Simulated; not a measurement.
# Na2TeBr6, HSE06: a self-consistent calculation at fixed positions

Program: an electronic-structure code (development build), plane waves with its own PAW datasets. The cell is a known structure type with other elements put in, at an estimated volume. It was generated, and needn't be a real material.

## Input

Lengths are in Å, energies in eV and positions fractional. Keys for the starting density, mixing and convergence are left out.

```yaml
crystal:
  lattice:
    - [0.0, 5.209538, 5.209538]
    - [5.209538, 0.0, 5.209538]
    - [5.209538, 5.209538, 0.0]
  atoms:
    - { symbol: Na, position: [0.25, 0.25, 0.25] }
    - { symbol: Na, position: [0.75, 0.75, 0.75] }
    - { symbol: Te, position: [0.0, 0.0, 0.0] }
    - { symbol: Br, position: [0.7532, 0.2468, 0.2468] }
    - { symbol: Br, position: [0.2468, 0.7532, 0.2468] }
    - { symbol: Br, position: [0.2468, 0.7532, 0.7532] }
    - { symbol: Br, position: [0.7532, 0.2468, 0.7532] }
    - { symbol: Br, position: [0.2468, 0.2468, 0.7532] }
    - { symbol: Br, position: [0.7532, 0.7532, 0.2468] }
kpoints:
  mp_grid: { grid: [2, 2, 2], shift: [0, 0, 0] }
magnetization:
  spin_polarized: false
scf:
  occupations: { method: fermi_dirac, width: 0.0274 }
hamiltonian:
  pseudopotentials: { kind: paw }
  xc: hse06
basis:
  ecutwfc: 420
```

## Result

The hybrid ran on the mesh above. Its free energy and density were then corrected to a 3×3×3 mesh, by adding the change that a PBE run showed between the two meshes.

- Free energy: -26674.5019 eV per cell, -2963.8335 eV per atom (its zero depends on the PAW datasets)
- Valence electrons: 76
- k-points at the start of the run: 3
- Spin: not polarised

Electrons near each atom are the smooth valence density's integral over a sphere (radii in Å: Na 1.40, Te 1.40, Br 1.40). The spheres may overlap, only waves up to 11 Å⁻¹ are summed, and the values aren't ionic charges.

| Atom | Electrons |
|---|---|
| Na 1 | 8.03 |
| Na 2 | 8.03 |
| Te 3 | 14.06 |
| Br 4 | 6.14 |
| Br 5 | 6.14 |
| Br 6 | 6.14 |
| Br 7 | 6.14 |
| Br 8 | 6.14 |
| Br 9 | 6.14 |

Long-wave Fourier components of the smooth valence density, as its integral over the cell times exp(-iG·r), in electrons:

| h k l | d, Å | Re | Im |
|---|---|---|---|
| 0 0 1 | 6.016 | 14.1 | 0.00 |
| 0 1 0 | 6.016 | 14.1 | 0.00 |
| 1 0 0 | 6.016 | 14.1 | 0.00 |
| 1 1 1 | 6.016 | 14.1 | 0.00 |
| 0 1 1 | 5.210 | 7.90 | 0.00 |
| 1 0 1 | 5.210 | 7.90 | 0.00 |
| 1 1 0 | 5.210 | 7.90 | 0.00 |
| 0 1 -1 | 3.684 | 16.9 | 0.00 |
| 1 0 -1 | 3.684 | 16.9 | 0.00 |
| 1 1 2 | 3.684 | 16.9 | 0.00 |
| 1 2 1 | 3.684 | 16.9 | 0.00 |
| 1 -1 0 | 3.684 | 16.9 | 0.00 |
| 2 1 1 | 3.684 | 16.9 | 0.00 |
| 0 1 2 | 3.142 | 9.44 | 0.00 |

This state isn't known to be the ground state.
